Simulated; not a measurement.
# Ga4As4, r2SCAN: a self-consistent calculation at fixed positions

Program: an electronic-structure code (development build), plane waves with its own PAW datasets. The cell is strained, with displaced atoms. It was generated, and needn't be a real material.

## Input

Lengths are in Å, energies in eV and positions fractional. Keys for the starting density, mixing and convergence are left out.

```yaml
crystal:
  lattice:
    - [-2.852468, 0.049532, 2.751584]
    - [2.946339, -5.630549, 2.746389]
    - [2.799585, 5.58286, 2.797765]
  atoms:
    - { symbol: Ga, position: [0.00183, 0.948564, 0.965548] }
    - { symbol: Ga, position: [0.054798, 0.432535, 0.534515] }
    - { symbol: Ga, position: [0.544653, 0.956459, 0.491734] }
    - { symbol: Ga, position: [0.513402, 0.494995, 0.011988] }
    - { symbol: As, position: [0.875963, 0.115172, 0.430683] }
    - { symbol: As, position: [0.9857, 0.581603, 0.892989] }
    - { symbol: As, position: [0.463424, 0.104508, 0.868069] }
    - { symbol: As, position: [0.562948, 0.626133, 0.361553] }
kpoints:
  mp_grid: { grid: [5, 3, 3], shift: [0.5, 0.0, 0.5] }
magnetization:
  spin_polarized: false
scf:
  occupations: { method: fermi_dirac, width: 0.1311 }
  lower_state_search: "off"
hamiltonian:
  pseudopotentials: { kind: paw }
  xc: r2scan
basis:
  ecutwfc: 500
```

## Result

- Free energy: -34616.1225 eV per cell, -4327.0153 eV per atom (its zero depends on the PAW datasets)
- Energy extrapolated to zero smearing: -34616.1131 eV per cell
- Valence electrons: 112
- k-points at the start of the run: 23
- Spin: not polarised

Electrons near each atom are the smooth valence density's integral over a sphere (radii in Å: Ga 1.40, As 1.40). The spheres may overlap, only waves up to 11 Å⁻¹ are summed, and the values aren't ionic charges.

| Atom | Electrons |
|---|---|
| Ga 1 | 12.04 |
| Ga 2 | 12.17 |
| Ga 3 | 13.36 |
| Ga 4 | 12.50 |
| As 5 | 15.03 |
| As 6 | 14.48 |
| As 7 | 14.26 |
| As 8 | 14.30 |

Long-wave Fourier components of the smooth valence density, as its integral over the cell times exp(-iG·r), in electrons:

| h k l | d, Å | Re | Im |
|---|---|---|---|
| 0 1 0 | 6.536 | -0.35 | 0.72 |
| 0 0 1 | 6.466 | -1.38 | 5.83 |
| 0 1 -1 | 5.605 | -12.3 | 2.32 |
| 0 1 1 | 3.990 | -0.76 | 8.96 |
| 1 0 0 | 3.960 | -2.35 | 11.3 |
| 1 -1 0 | 3.454 | -1.62 | 8.03 |
| 1 0 -1 | 3.399 | -7.65 | -18.0 |
| 0 2 -1 | 3.399 | 9.67 | -10.3 |
| 0 1 -2 | 3.369 | 7.68 | -10.6 |
| 1 0 1 | 3.355 | 9.47 | -0.80 |
| 1 1 0 | 3.323 | -5.21 | 1.28 |
| 1 -1 1 | 3.272 | 31.3 | -56.3 |
| 0 2 0 | 3.268 | 40.9 | -22.6 |
| 0 0 2 | 3.233 | 42.2 | 39.0 |

This state isn't known to be the ground state.
